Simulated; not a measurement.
# Bi2O9CuNb2, a composed functional: a self-consistent calculation at fixed positions

Program: an electronic-structure code (development build), plane waves with its own PAW datasets. The cell is a known structure type with other elements put in, at an estimated volume. It was generated, and needn't be a real material.

## Input

Lengths are in Å, energies in eV and positions fractional. Keys for the starting density, mixing and convergence are left out.

```yaml
crystal:
  lattice:
    - [-2.676859, 2.682221, 0.0]
    - [2.676859, 0.0, 12.443594]
    - [2.676859, 2.682221, 0.0]
  atoms:
    - { symbol: Bi, position: [0.202, 0.404, 0.798] }
    - { symbol: Bi, position: [0.798, 0.596, 0.202] }
    - { symbol: O, position: [0.25, 0.5, 0.25] }
    - { symbol: O, position: [0.5, 0.0, 0.5] }
    - { symbol: Cu, position: [0.0, 0.0, 0.0] }
    - { symbol: O, position: [0.088, 0.176, 0.412] }
    - { symbol: O, position: [0.412, 0.824, 0.088] }
    - { symbol: Nb, position: [0.412, 0.824, 0.588] }
    - { symbol: Nb, position: [0.588, 0.176, 0.412] }
    - { symbol: O, position: [0.324, 0.648, 0.676] }
    - { symbol: O, position: [0.676, 0.352, 0.324] }
    - { symbol: O, position: [0.912, 0.824, 0.588] }
    - { symbol: O, position: [0.588, 0.176, 0.912] }
    - { symbol: O, position: [0.75, 0.5, 0.75] }
kpoints:
  mp_grid: { grid: [5, 2, 5], shift: [0.0, 0.5, 0.0] }
magnetization:
  spin_polarized: false
scf:
  occupations: { method: fermi_dirac }
  lower_state_search: "off"
hamiltonian:
  pseudopotentials: { kind: paw }
  xc: { exchange: r2scan, correlation: pbesol }
basis:
  ecutwfc: 500
```

## Result

- Free energy: -45759.1554 eV per cell, -3268.5111 eV per atom (its zero depends on the PAW datasets)
- Energy extrapolated to zero smearing: -45759.0654 eV per cell
- Valence electrons: 129
- k-points at the start of the run: 15
- Spin: not polarised

Electrons near each atom are the smooth valence density's integral over a sphere (radii in Å: Bi 1.40, O 0.95, Cu 1.40, Nb 1.40). The spheres may overlap, only waves up to 11 Å⁻¹ are summed, and the values aren't ionic charges.

| Atom | Electrons |
|---|---|
| Bi 1 | 12.63 |
| Bi 2 | 12.63 |
| O 3 | 5.79 |
| O 4 | 5.64 |
| Cu 5 | 17.74 |
| O 6 | 5.89 |
| O 7 | 5.89 |
| Nb 8 | 12.13 |
| Nb 9 | 12.13 |
| O 10 | 5.58 |
| O 11 | 5.58 |
| O 12 | 5.89 |
| O 13 | 5.89 |
| O 14 | 5.79 |

Long-wave Fourier components of the smooth valence density, as its integral over the cell times exp(-iG·r), in electrons:

| h k l | d, Å | Re | Im |
|---|---|---|---|
| 0 1 0 | 12.444 | 3.78 | 0.00 |
| 0 2 0 | 6.222 | 13.8 | 0.00 |
| 0 3 0 | 4.148 | -11.9 | 0.00 |
| 0 0 1 | 3.746 | -1.85 | 0.00 |
| 0 1 1 | 3.746 | -1.85 | 0.00 |
| 1 0 0 | 3.746 | -1.85 | 0.00 |
| 1 -1 0 | 3.746 | -1.85 | 0.00 |
| 0 1 -1 | 3.447 | 7.36 | 0.00 |
| 0 2 1 | 3.447 | 7.36 | 0.00 |
| 1 1 0 | 3.447 | 7.36 | 0.00 |
| 1 -2 0 | 3.447 | 7.36 | 0.00 |
| 0 4 0 | 3.111 | -0.53 | 0.00 |
| 0 2 -1 | 3.015 | 31.4 | 0.00 |
| 0 3 1 | 3.015 | 31.4 | 0.00 |

This state isn't known to be the ground state.
